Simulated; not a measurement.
# O7Be4Te, PBEsol with spin-orbit coupling: a self-consistent calculation at fixed positions

Program: an electronic-structure code (development build), plane waves with its own PAW datasets. The cell is a crystal's, with a point defect. It was generated, and needn't be a real material.

## Input

Lengths are in Å, energies in eV and positions fractional. Keys for the starting density, mixing and convergence are left out.

```yaml
crystal:
  lattice:
    - [-0.006259, 3.825366, 3.790871]
    - [3.840578, -0.050665, 3.835278]
    - [3.745907, 3.775101, 0.044005]
  atoms:
    - { symbol: O, position: [0.737003, 0.747552, 0.770475] }
    - { symbol: O, position: [0.76149, 0.259864, 0.243709] }
    - { symbol: O, position: [0.757452, 0.252409, 0.769201] }
    - { symbol: Be, position: [0.25647, 0.757915, 0.742237] }
    - { symbol: O, position: [0.230129, 0.744592, 0.238204] }
    - { symbol: O, position: [0.774292, 0.75505, 0.247357] }
    - { symbol: O, position: [0.277262, 0.244091, 0.737961] }
    - { symbol: O, position: [0.628433, 0.616473, 0.630176] }
    - { symbol: Be, position: [0.119667, 0.618615, 0.635546] }
    - { symbol: Be, position: [0.639805, 0.62218, 0.129042] }
    - { symbol: Be, position: [0.613786, 0.109485, 0.623526] }
    - { symbol: Te, position: [0.022097, 0.994365, 0.977638] }
kpoints:
  mp_grid: { grid: [4, 4, 4], shift: [0.0, 0.0, 0.0] }
magnetization:
  noncollinear: true
  spin_orbit: true
scf:
  occupations: { method: fermi_dirac }
hamiltonian:
  pseudopotentials: { kind: paw_fr }
  xc: pbesol
basis:
  ecutwfc: 420
```

## Result

- Free energy: -11180.0683 eV per cell, -931.6724 eV per atom (its zero depends on the PAW datasets)
- Energy extrapolated to zero smearing: -11180.0399 eV per cell
- Valence electrons: 66
- k-points at the start of the run: 36
- Spin: spinor wavefunctions, with every site's spin moment under 0.01 μB

Electrons near each atom are the smooth valence density's integral over a sphere (radii in Å: O 0.95, Be 1.31, Te 1.40). The spheres may overlap, only waves up to 11 Å⁻¹ are summed, and the values aren't ionic charges.

| Atom | Electrons |
|---|---|
| O 1 | 5.84 |
| O 2 | 5.83 |
| O 3 | 5.78 |
| Be 4 | 3.76 |
| O 5 | 5.88 |
| O 6 | 5.81 |
| O 7 | 5.91 |
| O 8 | 5.57 |
| Be 9 | 3.57 |
| Be 10 | 4.24 |
| Be 11 | 4.52 |
| Te 12 | 16.02 |

Long-wave Fourier components of the smooth valence density, as the integral over the cell of the density times exp(-iG·r), in electrons:

| h k l | d, Å | Re | Im |
|---|---|---|---|
| 0 1 0 | 4.466 | 7.22 | 5.73 |
| 1 0 0 | 4.396 | 8.38 | 12.0 |
| 1 1 1 | 4.388 | 15.3 | -7.63 |
| 0 0 1 | 4.320 | 9.07 | 7.06 |
| 1 0 1 | 3.825 | 12.0 | -5.03 |
| 0 1 1 | 3.795 | 19.6 | -0.80 |
| 1 1 0 | 3.790 | 11.8 | -4.07 |
| 1 -1 0 | 2.730 | 11.1 | -3.29 |
| 1 2 1 | 2.713 | 4.22 | 2.14 |
| 2 1 1 | 2.693 | -2.39 | 0.55 |
| 0 1 -1 | 2.692 | 4.39 | -0.38 |
| 1 1 2 | 2.659 | 4.39 | 0.71 |
| 1 0 -1 | 2.651 | 10.7 | 1.24 |
| 1 -1 1 | 2.325 | 4.73 | 8.80 |

This state isn't known to be the ground state.
